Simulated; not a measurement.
# Tm2Pt6, PBE +U: a self-consistent calculation at fixed positions

Program: an electronic-structure code (development build), plane waves with its own PAW datasets. The cell matches entry 1523571 of the Crystallography Open Database, at 1.012 times its volume per atom.

## Input

Lengths are in Å, energies in eV and positions fractional. Keys for the starting density, mixing and convergence are left out.

```yaml
crystal:
  lattice:
    - [4.05580836, 0.0, 0.0]
    - [0.0, 4.05580836, 0.0]
    - [0.0, 0.0, 8.11161672]
  atoms:
    - { symbol: Tm, position: [0.0, 0.0, 0.0], spin: 2.0 }
    - { symbol: Tm, position: [0.0, 0.0, 0.5], spin: 2.0 }
    - { symbol: Pt, position: [0.0, 0.5, 0.25] }
    - { symbol: Pt, position: [0.0, 0.5, 0.75] }
    - { symbol: Pt, position: [0.5, 0.0, 0.25] }
    - { symbol: Pt, position: [0.5, 0.0, 0.75] }
    - { symbol: Pt, position: [0.5, 0.5, 0.0] }
    - { symbol: Pt, position: [0.5, 0.5, 0.5] }
kpoints:
  mp_grid: { grid: [5, 5, 3], shift: [0.0, 0.0, 0.0] }
magnetization:
  spin_polarized: true
scf:
  occupations: { method: fermi_dirac }
hamiltonian:
  pseudopotentials: { kind: paw }
  xc: pbe
  hubbard:
    projectors: all-electron-ortho-atomic
    sites: [{ species: Tm, l: f, u_eff: 2.76 }]
basis:
  ecutwfc: 420
```

## Result

- Free energy: -100967.1573 eV per cell, -12620.8947 eV per atom (its zero depends on the PAW datasets)
- Energy extrapolated to zero smearing: -100967.0483 eV per cell
- Valence electrons: 154
- k-points at the start of the run: 38 (the crystal's symmetry wasn't imposed)
- Spin: collinear
- Total spin moment of the cell: about 3.8 μB

Electrons near each atom are the smooth valence density's integral over a sphere (radii in Å: Tm 1.40, Pt 1.40). The spheres may overlap, only waves up to 11 Å⁻¹ are summed, and the values aren't ionic charges. The spin moments are the program's own, from other spheres that don't overlap.

| Atom | Electrons | Spin moment, μB |
|---|---|---|
| Tm 1 | 21.09 | 1.82 |
| Tm 2 | 21.09 | 1.82 |
| Pt 3 | 17.00 | 0.02 |
| Pt 4 | 17.00 | 0.02 |
| Pt 5 | 17.00 | 0.02 |
| Pt 6 | 17.00 | 0.02 |
| Pt 7 | 16.99 | 0.02 |
| Pt 8 | 16.99 | 0.02 |

Long-wave Fourier components of the smooth valence density, as its integral over the cell times exp(-iG·r), in electrons:

| h k l | d, Å | Re | Im |
|---|---|---|---|
| 0 0 2 | 4.056 | 9.34 | 0.00 |
| 0 1 0 | 4.056 | 9.34 | 0.00 |
| 1 0 0 | 4.056 | 9.34 | 0.00 |
| 0 1 2 | 2.868 | 9.65 | 0.00 |
| 0 1 -2 | 2.868 | 9.65 | 0.00 |
| 1 0 2 | 2.868 | 9.65 | 0.00 |
| 1 0 -2 | 2.868 | 9.65 | 0.00 |
| 1 1 0 | 2.868 | 9.64 | 0.00 |
| 1 -1 0 | 2.868 | 9.64 | 0.00 |
| 1 1 2 | 2.342 | 75.2 | 0.00 |
| 1 1 -2 | 2.342 | 75.2 | 0.00 |
| 1 -1 2 | 2.342 | 75.2 | 0.00 |
| 1 -1 -2 | 2.342 | 75.2 | 0.00 |
| 0 0 4 | 2.028 | 62.4 | 0.00 |

This state isn't known to be the ground state. An open f shell has many self-consistent states, and a run often ends in a higher one.
